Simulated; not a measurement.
# Al8As12I4, r2SCAN: a self-consistent calculation at fixed positions

Program: an electronic-structure code (development build), plane waves with its own PAW datasets. The cell is a slab in vacuum. It was generated, and needn't be a real material.

## Input

Lengths are in Å, energies in eV and positions fractional. Keys for the starting density, mixing and convergence are left out.

```yaml
crystal:
  lattice:
    - [7.618038, 0.0, 0.0]
    - [0.966923, 6.21399, 0.0]
    - [0.0, 0.0, 23.761537]
  atoms:
    - { symbol: Al, position: [0.800595, 0.273921, 0.153612] }
    - { symbol: Al, position: [0.937329, 0.086375, 0.407444] }
    - { symbol: Al, position: [0.8087, 0.875254, 0.025705] }
    - { symbol: Al, position: [0.930011, 0.709576, 0.282187] }
    - { symbol: Al, position: [0.343788, 0.539144, 0.097912] }
    - { symbol: Al, position: [0.477756, 0.366337, 0.35523] }
    - { symbol: Al, position: [0.33934, 0.933464, 0.226379] }
    - { symbol: Al, position: [0.469383, 0.750386, 0.477515] }
    - { symbol: As, position: [0.120297, 0.07713, 0.144659] }
    - { symbol: As, position: [0.248451, 0.87316, 0.397428] }
    - { symbol: As, position: [0.502303, 0.872979, 0.079818] }
    - { symbol: As, position: [0.659345, 0.673278, 0.337908] }
    - { symbol: As, position: [0.033519, 0.723887, 0.104715] }
    - { symbol: As, position: [0.165016, 0.576618, 0.358232] }
    - { symbol: As, position: [0.619862, 0.95439, 0.170227] }
    - { symbol: As, position: [0.750711, 0.779033, 0.422277] }
    - { symbol: As, position: [0.876421, 0.64125, 0.183678] }
    - { symbol: As, position: [0.988525, 0.473125, 0.430232] }
    - { symbol: As, position: [0.309574, 0.160602, 0.072133] }
    - { symbol: As, position: [0.41679, 0.990303, 0.326455] }
    - { symbol: I, position: [0.779598, 0.349989, 0.031027] }
    - { symbol: I, position: [0.90957, 0.168378, 0.287327] }
    - { symbol: I, position: [0.373872, 0.458573, 0.22181] }
    - { symbol: I, position: [0.511014, 0.281933, 0.472773] }
kpoints:
  mp_grid: { grid: [3, 3, 1], shift: [0.5, 0.5, 0.0] }
magnetization:
  spin_polarized: false
scf:
  occupations: { method: fermi_dirac }
  lower_state_search: "off"
hamiltonian:
  pseudopotentials: { kind: paw }
  xc: r2scan
basis:
  ecutwfc: 500
```

## Result

- Free energy: -92807.7244 eV per cell, -3866.9885 eV per atom (its zero depends on the PAW datasets)
- Energy extrapolated to zero smearing: -92807.5675 eV per cell
- Valence electrons: 272
- k-points at the start of the run: 5
- Spin: not polarised

Electrons near each atom are the smooth valence density's integral over a sphere (radii in Å: Al 1.40, As 1.40, I 1.40). The spheres may overlap, only waves up to 11 Å⁻¹ are summed, and the values aren't ionic charges.

| Atom | Electrons |
|---|---|
| Al 1 | 1.89 |
| Al 2 | 1.92 |
| Al 3 | 1.78 |
| Al 4 | 2.03 |
| Al 5 | 1.94 |
| Al 6 | 1.96 |
| Al 7 | 1.94 |
| Al 8 | 1.87 |
| As 9 | 14.15 |
| As 10 | 14.42 |
| As 11 | 14.40 |
| As 12 | 14.31 |
| As 13 | 14.21 |
| As 14 | 14.39 |
| As 15 | 14.14 |
| As 16 | 14.32 |
| As 17 | 14.25 |
| As 18 | 14.14 |
| As 19 | 14.39 |
| As 20 | 14.27 |
| I 21 | 15.07 |
| I 22 | 15.10 |
| I 23 | 15.09 |
| I 24 | 15.08 |

Long-wave Fourier components of the smooth valence density, as its integral over the cell times exp(-iG·r), in electrons:

| h k l | d, Å | Re | Im |
|---|---|---|---|
| 0 0 1 | 23.762 | -3.39 | -174 |
| 0 0 2 | 11.881 | 3.98 | 2.58 |
| 0 0 3 | 7.920 | 0.07 | -81.9 |
| 1 0 0 | 7.527 | -5.50 | 2.93 |
| 1 0 1 | 7.176 | 2.29 | 0.86 |
| 1 0 -1 | 7.176 | 10.0 | 4.37 |
| 1 0 2 | 6.359 | -8.68 | 5.92 |
| 1 0 -2 | 6.359 | -5.94 | 7.73 |
| 0 1 0 | 6.214 | 6.67 | 18.0 |
| 0 1 1 | 6.012 | 40.7 | -20.4 |
| 0 1 -1 | 6.012 | -1.81 | -3.39 |
| 0 0 4 | 5.940 | -40.6 | 0.85 |
| 0 1 2 | 5.506 | -18.8 | -33.1 |
| 0 1 -2 | 5.506 | 8.16 | 8.44 |

This state isn't known to be the ground state.
